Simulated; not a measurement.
# Pt5La, a composed functional: a self-consistent calculation at fixed positions

Program: an electronic-structure code (development build), plane waves with its own PAW datasets. The cell matches entry 1523073 of the Crystallography Open Database, at 0.982 times its volume per atom.

## Input

Lengths are in Å, energies in eV and positions fractional. Keys for the starting density, mixing and convergence are left out.

```yaml
crystal:
  lattice:
    - [5.361176, 0.0, 0.0]
    - [-2.680588, 4.64292, 0.0]
    - [0.0, 0.0, 4.362107]
  atoms:
    - { symbol: Pt, position: [0.3333, 0.6667, 0.0] }
    - { symbol: Pt, position: [0.6666, 0.3333, 0.0] }
    - { symbol: Pt, position: [0.5, 0.0, 0.5] }
    - { symbol: Pt, position: [0.5, 0.5, 0.5] }
    - { symbol: Pt, position: [0.0, 0.5, 0.5] }
    - { symbol: La, position: [0.0, 0.0, 0.0] }
kpoints:
  mp_grid: { grid: [4, 4, 4], shift: [0.0, 0.0, 0.5] }
magnetization:
  spin_polarized: false
scf:
  occupations: { method: fermi_dirac }
  lower_state_search: "off"
hamiltonian:
  pseudopotentials: { kind: paw }
  xc: { exchange: { pbe: 0.3, slater: 0.7 }, correlation: lda }
basis:
  ecutwfc: 420
```

## Result

- Free energy: -67931.0295 eV per cell, -11321.8382 eV per atom (its zero depends on the PAW datasets)
- Energy extrapolated to zero smearing: -67930.9759 eV per cell
- Valence electrons: 101
- k-points at the start of the run: 14
- Spin: not polarised

Electrons near each atom are the smooth valence density's integral over a sphere (radii in Å: Pt 1.40, La 1.40). The spheres may overlap, only waves up to 11 Å⁻¹ are summed, and the values aren't ionic charges.

| Atom | Electrons |
|---|---|
| Pt 1 | 17.19 |
| Pt 2 | 17.19 |
| Pt 3 | 17.20 |
| Pt 4 | 17.20 |
| Pt 5 | 17.20 |
| La 6 | 8.21 |

Long-wave Fourier components of the smooth valence density, as its integral over the cell times exp(-iG·r), in electrons:

| h k l | d, Å | Re | Im |
|---|---|---|---|
| 0 1 0 | 4.643 | -22.0 | 0.00 |
| 1 0 0 | 4.643 | -22.0 | 0.00 |
| 1 -1 0 | 4.643 | -22.0 | 0.00 |
| 0 0 1 | 4.362 | -7.39 | 0.00 |
| 0 1 1 | 3.179 | 4.38 | 0.00 |
| 0 1 -1 | 3.179 | 4.38 | 0.00 |
| 1 0 1 | 3.179 | 4.37 | 0.00 |
| 1 0 -1 | 3.179 | 4.37 | 0.00 |
| 1 -1 1 | 3.179 | 4.37 | 0.00 |
| 1 -1 -1 | 3.179 | 4.37 | 0.00 |
| 1 1 0 | 2.681 | 12.7 | 0.01 |
| 1 -2 0 | 2.681 | 12.7 | 0.01 |
| 2 -1 0 | 2.681 | 12.7 | 0.01 |
| 0 2 0 | 2.321 | 18.3 | 0.00 |

This state isn't known to be the ground state.
